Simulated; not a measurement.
# Au2Sr2Sb2, r2SCAN: a self-consistent calculation at fixed positions

Program: an electronic-structure code (development build), plane waves with its own PAW datasets. The cell is a known structure type with other elements put in, then strained and with its atoms displaced. It was generated, and needn't be a real material.

## Input

Lengths are in Å, energies in eV and positions fractional. Keys for the starting density, mixing and convergence are left out.

```yaml
crystal:
  lattice:
    - [2.374148, 4.037174, -0.011716]
    - [-2.296882, 3.992564, 0.004896]
    - [-0.028092, -0.006659, 7.861016]
  atoms:
    - { symbol: Au, position: [0.296478, 0.335458, 0.268196] }
    - { symbol: Au, position: [0.608835, 0.722906, 0.762079] }
    - { symbol: Sr, position: [0.995792, 0.999402, 0.991236] }
    - { symbol: Sr, position: [0.048026, 0.997743, 0.510041] }
    - { symbol: Sb, position: [0.319909, 0.345294, 0.764363] }
    - { symbol: Sb, position: [0.676821, 0.637584, 0.261988] }
kpoints:
  mp_grid: { grid: [5, 5, 3], shift: [0.5, 0.5, 0.0] }
magnetization:
  spin_polarized: false
scf:
  occupations: { method: fermi_dirac }
  lower_state_search: "off"
hamiltonian:
  pseudopotentials: { kind: paw }
  xc: r2scan
basis:
  ecutwfc: 500
```

## Result

- Free energy: -46440.3711 eV per cell, -7740.0619 eV per atom (its zero depends on the PAW datasets)
- Energy extrapolated to zero smearing: -46440.3687 eV per cell
- Valence electrons: 88
- k-points at the start of the run: 38
- Spin: not polarised

Electrons near each atom are the smooth valence density's integral over a sphere (radii in Å: Au 1.40, Sr 1.40, Sb 1.40). The spheres may overlap, only waves up to 11 Å⁻¹ are summed, and the values aren't ionic charges.

| Atom | Electrons |
|---|---|
| Au 1 | 18.02 |
| Au 2 | 18.07 |
| Sr 3 | 8.09 |
| Sr 4 | 8.12 |
| Sb 5 | 13.42 |
| Sb 6 | 13.35 |

Long-wave Fourier components of the smooth valence density, as the integral over the cell of the density times exp(-iG·r), in electrons:

| h k l | d, Å | Re | Im |
|---|---|---|---|
| 0 0 1 | 7.861 | -0.47 | 1.04 |
| 1 0 0 | 4.071 | -12.9 | -6.57 |
| 1 1 0 | 4.014 | -14.7 | -4.14 |
| 0 1 0 | 4.004 | -10.8 | 1.21 |
| 0 0 2 | 3.930 | -37.0 | 8.84 |
| 1 0 -1 | 3.625 | 2.68 | 8.19 |
| 1 0 1 | 3.605 | -2.99 | -3.33 |
| 1 1 -1 | 3.577 | -2.88 | -0.70 |
| 0 1 1 | 3.575 | -7.98 | 7.01 |
| 1 1 1 | 3.573 | 4.08 | 3.16 |
| 0 1 -1 | 3.560 | 9.14 | -5.16 |
| 1 0 -2 | 2.838 | 25.8 | 5.65 |
| 1 0 2 | 2.818 | 28.5 | -0.92 |
| 0 1 2 | 2.812 | 26.6 | -4.24 |

This state isn't known to be the ground state.
